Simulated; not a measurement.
# Cu2Si2Ho, a composed functional: a self-consistent calculation at fixed positions

Program: an electronic-structure code (development build), plane waves with its own PAW datasets. The cell is a known structure type with other elements put in, at an estimated volume. It was generated, and needn't be a real material.

## Input

Lengths are in Å, energies in eV and positions fractional. Keys for the starting density, mixing and convergence are left out.

```yaml
crystal:
  lattice:
    - [0.0, 4.15079759, 0.0]
    - [4.15079759, 0.0, 0.0]
    - [2.0753988, 2.0753988, -4.76087897]
  atoms:
    - { symbol: Cu, position: [0.75, 0.25, 0.5] }
    - { symbol: Cu, position: [0.25, 0.75, 0.5] }
    - { symbol: Si, position: [0.369, 0.369, 0.262] }
    - { symbol: Si, position: [0.631, 0.631, 0.738] }
    - { symbol: Ho, position: [0.0, 0.0, 0.0] }
kpoints:
  mp_grid: { grid: [5, 5, 4], shift: [0.0, 0.0, 0.0] }
magnetization:
  spin_polarized: false
scf:
  occupations: { method: fermi_dirac, width: 0.0888 }
  lower_state_search: "off"
hamiltonian:
  pseudopotentials: { kind: paw }
  xc: { exchange: b88, correlation: vwn5 }
basis:
  ecutwfc: 420
```

## Result

- Free energy: -26067.0132 eV per cell, -5213.4026 eV per atom (its zero depends on the PAW datasets)
- Energy extrapolated to zero smearing: -26066.7396 eV per cell
- Valence electrons: 67
- k-points at the start of the run: 33
- Spin: not polarised

Electrons near each atom are the smooth valence density's integral over a sphere (radii in Å: Cu 1.40, Si 1.40, Ho 1.40). The spheres may overlap, only waves up to 11 Å⁻¹ are summed, and the values aren't ionic charges.

| Atom | Electrons |
|---|---|
| Cu 1 | 18.90 |
| Cu 2 | 18.90 |
| Si 3 | 3.60 |
| Si 4 | 3.60 |
| Ho 5 | 19.02 |

Long-wave Fourier components of the smooth valence density, as its integral over the cell times exp(-iG·r), in electrons:

| h k l | d, Å | Re | Im |
|---|---|---|---|
| 0 0 1 | 4.761 | -17.0 | 0.00 |
| 0 1 0 | 3.805 | 13.1 | 0.00 |
| 0 1 1 | 3.805 | 13.1 | 0.00 |
| 1 0 0 | 3.805 | 13.1 | 0.00 |
| 1 0 1 | 3.805 | 13.1 | 0.00 |
| 1 1 1 | 2.935 | -13.5 | 0.00 |
| 1 -1 0 | 2.935 | -13.5 | 0.00 |
| 0 1 2 | 2.521 | 12.9 | 0.00 |
| 1 0 2 | 2.521 | 12.9 | 0.00 |
| 0 1 -1 | 2.521 | 12.9 | 0.00 |
| 1 0 -1 | 2.521 | 12.9 | 0.00 |
| 1 1 2 | 2.498 | 38.3 | 0.00 |
| 1 1 0 | 2.498 | 38.3 | 0.00 |
| 1 -1 1 | 2.498 | 38.3 | 0.00 |

This state isn't known to be the ground state.
